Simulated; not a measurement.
# GeCu2Se4Cd, PBE: a self-consistent calculation at fixed positions

Program: an electronic-structure code (development build), plane waves with its own PAW datasets. The cell is disordered. It was generated, and needn't be a real material.

## Input

Lengths are in Å, energies in eV and positions fractional. Keys for the starting density, mixing and convergence are left out.

```yaml
crystal:
  lattice:
    - [6.656446, -0.955667, 0.408688]
    - [0.032027, 5.406713, -1.130199]
    - [-0.645928, -0.034259, 5.807458]
  atoms:
    - { symbol: Ge, position: [0.438409, 0.03621, 0.688574] }
    - { symbol: Cu, position: [0.046985, 0.104078, 0.099411] }
    - { symbol: Cu, position: [0.21423, 0.613431, 0.913392] }
    - { symbol: Se, position: [0.657879, 0.635777, 0.859459] }
    - { symbol: Se, position: [0.87013, 0.224458, 0.662826] }
    - { symbol: Se, position: [0.33895, 0.530692, 0.395966] }
    - { symbol: Se, position: [0.786291, 0.667144, 0.393874] }
    - { symbol: Cd, position: [0.586043, 0.111239, 0.210839] }
kpoints:
  mp_grid: { grid: [3, 4, 3], shift: [0.0, 0.5, 0.0] }
magnetization:
  spin_polarized: false
scf:
  occupations: { method: fermi_dirac }
  lower_state_search: "off"
hamiltonian:
  pseudopotentials: { kind: paw }
  xc: pbe
basis:
  ecutwfc: 420
```

## Result

- Free energy: -47671.3845 eV per cell, -5958.9231 eV per atom (its zero depends on the PAW datasets)
- Energy extrapolated to zero smearing: -47671.2799 eV per cell
- Valence electrons: 136
- k-points at the start of the run: 18
- Spin: not polarised

Electrons near each atom are the smooth valence density's integral over a sphere (radii in Å: Ge 1.40, Cu 1.40, Se 1.40, Cd 1.40). The spheres may overlap, only waves up to 11 Å⁻¹ are summed, and the values aren't ionic charges.

| Atom | Electrons |
|---|---|
| Ge 1 | 12.36 |
| Cu 2 | 17.88 |
| Cu 3 | 17.91 |
| Se 4 | 14.67 |
| Se 5 | 14.66 |
| Se 6 | 14.69 |
| Se 7 | 14.61 |
| Cd 8 | 18.56 |

Long-wave Fourier components of the smooth valence density, as its integral over the cell times exp(-iG·r), in electrons:

| h k l | d, Å | Re | Im |
|---|---|---|---|
| 1 0 0 | 6.643 | -8.66 | 6.67 |
| 0 0 1 | 5.694 | 8.00 | -1.23 |
| 0 1 0 | 5.332 | -1.91 | -1.57 |
| 1 -1 0 | 4.525 | -3.98 | 18.6 |
| 1 0 -1 | 4.508 | 8.42 | -14.3 |
| 0 1 -1 | 4.404 | 14.9 | 10.5 |
| 1 0 1 | 4.160 | 12.5 | -12.2 |
| 1 1 0 | 3.868 | 4.64 | 0.65 |
| 1 -1 1 | 3.792 | -1.61 | -8.44 |
| 1 1 -1 | 3.559 | -6.79 | -4.26 |
| 0 1 1 | 3.525 | -0.01 | -6.93 |
| 1 -1 -1 | 3.337 | 4.98 | 18.9 |
| 2 0 0 | 3.322 | -7.79 | -4.17 |
| 2 -1 0 | 3.046 | 38.2 | 25.7 |

This state isn't known to be the ground state.
